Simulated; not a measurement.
# RbHgCa3, a composed functional: a self-consistent calculation at fixed positions

Program: an electronic-structure code (development build), plane waves with its own PAW datasets. The cell is a known structure type with other elements put in, then strained and with its atoms displaced. It was generated, and needn't be a real material.

## Input

Lengths are in Å, energies in eV and positions fractional. Keys for the starting density, mixing and convergence are left out.

```yaml
crystal:
  lattice:
    - [5.129485, -0.001146, -0.000813]
    - [-0.001146, 5.129886, 0.002247]
    - [-0.000813, 0.002247, 5.129625]
  atoms:
    - { symbol: Rb, position: [0.040213, 0.973457, 0.993182] }
    - { symbol: Hg, position: [0.500116, 0.458861, 0.481567] }
    - { symbol: Ca, position: [0.990112, 0.517541, 0.531052] }
    - { symbol: Ca, position: [0.497241, 0.985384, 0.523538] }
    - { symbol: Ca, position: [0.452276, 0.537132, 0.013949] }
kpoints:
  mp_grid: { grid: [4, 4, 4], shift: [0.0, 0.0, 0.0] }
magnetization:
  spin_polarized: false
scf:
  occupations: { method: fermi_dirac, width: 0.0719 }
  lower_state_search: "off"
hamiltonian:
  pseudopotentials: { kind: paw }
  xc: { exchange: r2scan, correlation: pbesol }
basis:
  ecutwfc: 500
```

## Result

- Free energy: -22596.7148 eV per cell, -4519.3430 eV per atom (its zero depends on the PAW datasets)
- Energy extrapolated to zero smearing: -22596.6720 eV per cell
- Valence electrons: 59
- k-points at the start of the run: 36
- Spin: not polarised

Electrons near each atom are the smooth valence density's integral over a sphere (radii in Å: Rb 1.40, Hg 1.40, Ca 1.40). The spheres may overlap, only waves up to 11 Å⁻¹ are summed, and the values aren't ionic charges.

| Atom | Electrons |
|---|---|
| Rb 1 | 7.57 |
| Hg 2 | 19.19 |
| Ca 3 | 8.73 |
| Ca 4 | 8.77 |
| Ca 5 | 8.76 |

Long-wave Fourier components of the smooth valence density, as its integral over the cell times exp(-iG·r), in electrons:

| h k l | d, Å | Re | Im |
|---|---|---|---|
| 0 1 0 | 5.130 | -17.5 | 0.07 |
| 0 0 1 | 5.130 | -17.9 | 0.24 |
| 1 0 0 | 5.130 | -18.1 | -3.54 |
| 0 1 1 | 3.629 | 11.9 | 6.71 |
| 1 -1 0 | 3.628 | 11.3 | -3.10 |
| 1 0 -1 | 3.628 | 13.3 | -6.04 |
| 1 0 1 | 3.627 | 12.9 | -0.68 |
| 1 1 0 | 3.626 | 12.6 | 3.25 |
| 0 1 -1 | 3.626 | 13.1 | 2.59 |
| 1 -1 -1 | 2.963 | 7.36 | 8.29 |
| 1 1 1 | 2.962 | 8.97 | -6.28 |
| 1 -1 1 | 2.961 | 7.44 | 1.31 |
| 1 1 -1 | 2.961 | 8.06 | 0.83 |
| 0 2 0 | 2.565 | 26.2 | 3.87 |

This state isn't known to be the ground state.
